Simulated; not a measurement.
# Ni2Os2Dy, r2SCAN: a self-consistent calculation at fixed positions

Program: an electronic-structure code (development build), plane waves with its own PAW datasets. The cell is a known structure type with other elements put in, then strained and with its atoms displaced. It was generated, and needn't be a real material.

## Input

Lengths are in Å, energies in eV and positions fractional. Keys for the starting density, mixing and convergence are left out.

```yaml
crystal:
  lattice:
    - [0.064917, 3.76232, -0.000943]
    - [3.945007, 0.064917, 0.050641]
    - [1.943538, 1.914762, -4.600105]
  atoms:
    - { symbol: Ni, position: [0.245535, 0.726623, 0.526509] }
    - { symbol: Ni, position: [0.762905, 0.238962, 0.478883] }
    - { symbol: Os, position: [0.380666, 0.374958, 0.2613] }
    - { symbol: Os, position: [0.622105, 0.65417, 0.748419] }
    - { symbol: Dy, position: [0.003615, 0.007899, 0.9968] }
kpoints:
  mp_grid: { grid: [5, 5, 4], shift: [0.0, 0.5, 0.0] }
magnetization:
  spin_polarized: false
scf:
  occupations: { method: fermi_dirac }
  lower_state_search: standard
hamiltonian:
  pseudopotentials: { kind: paw }
  xc: r2scan
basis:
  ecutwfc: 500
```

## Result

- Free energy: -45095.9987 eV per cell, -9019.1997 eV per atom (its zero depends on the PAW datasets)
- Energy extrapolated to zero smearing: -45095.8275 eV per cell
- Valence electrons: 88
- k-points at the start of the run: 51
- Spin: not polarised

Electrons near each atom are the smooth valence density's integral over a sphere (radii in Å: Ni 1.38, Os 1.40, Dy 1.40). The spheres may overlap, only waves up to 11 Å⁻¹ are summed, and the values aren't ionic charges.

| Atom | Electrons |
|---|---|
| Ni 1 | 19.09 |
| Ni 2 | 19.14 |
| Os 3 | 15.69 |
| Os 4 | 15.70 |
| Dy 5 | 18.12 |

Long-wave Fourier components of the smooth valence density, as its integral over the cell times exp(-iG·r), in electrons:

| h k l | d, Å | Re | Im |
|---|---|---|---|
| 0 0 1 | 4.624 | -16.3 | 0.88 |
| 0 1 0 | 3.661 | -0.64 | 0.44 |
| 0 1 1 | 3.593 | -4.86 | 1.23 |
| 1 0 1 | 3.485 | 2.96 | 0.38 |
| 1 0 0 | 3.482 | 0.34 | -0.23 |
| 1 1 1 | 2.768 | 2.30 | -4.51 |
| 1 -1 0 | 2.676 | 1.88 | 5.10 |
| 0 1 -1 | 2.460 | 26.6 | -0.86 |
| 0 1 2 | 2.398 | 26.2 | -1.09 |
| 1 1 0 | 2.394 | 33.3 | 1.27 |
| 1 0 2 | 2.385 | 15.2 | -0.22 |
| 1 0 -1 | 2.383 | 15.3 | -0.18 |
| 1 1 2 | 2.357 | 33.3 | 0.80 |
| 1 -1 1 | 2.335 | 31.2 | -3.15 |

This state isn't known to be the ground state.
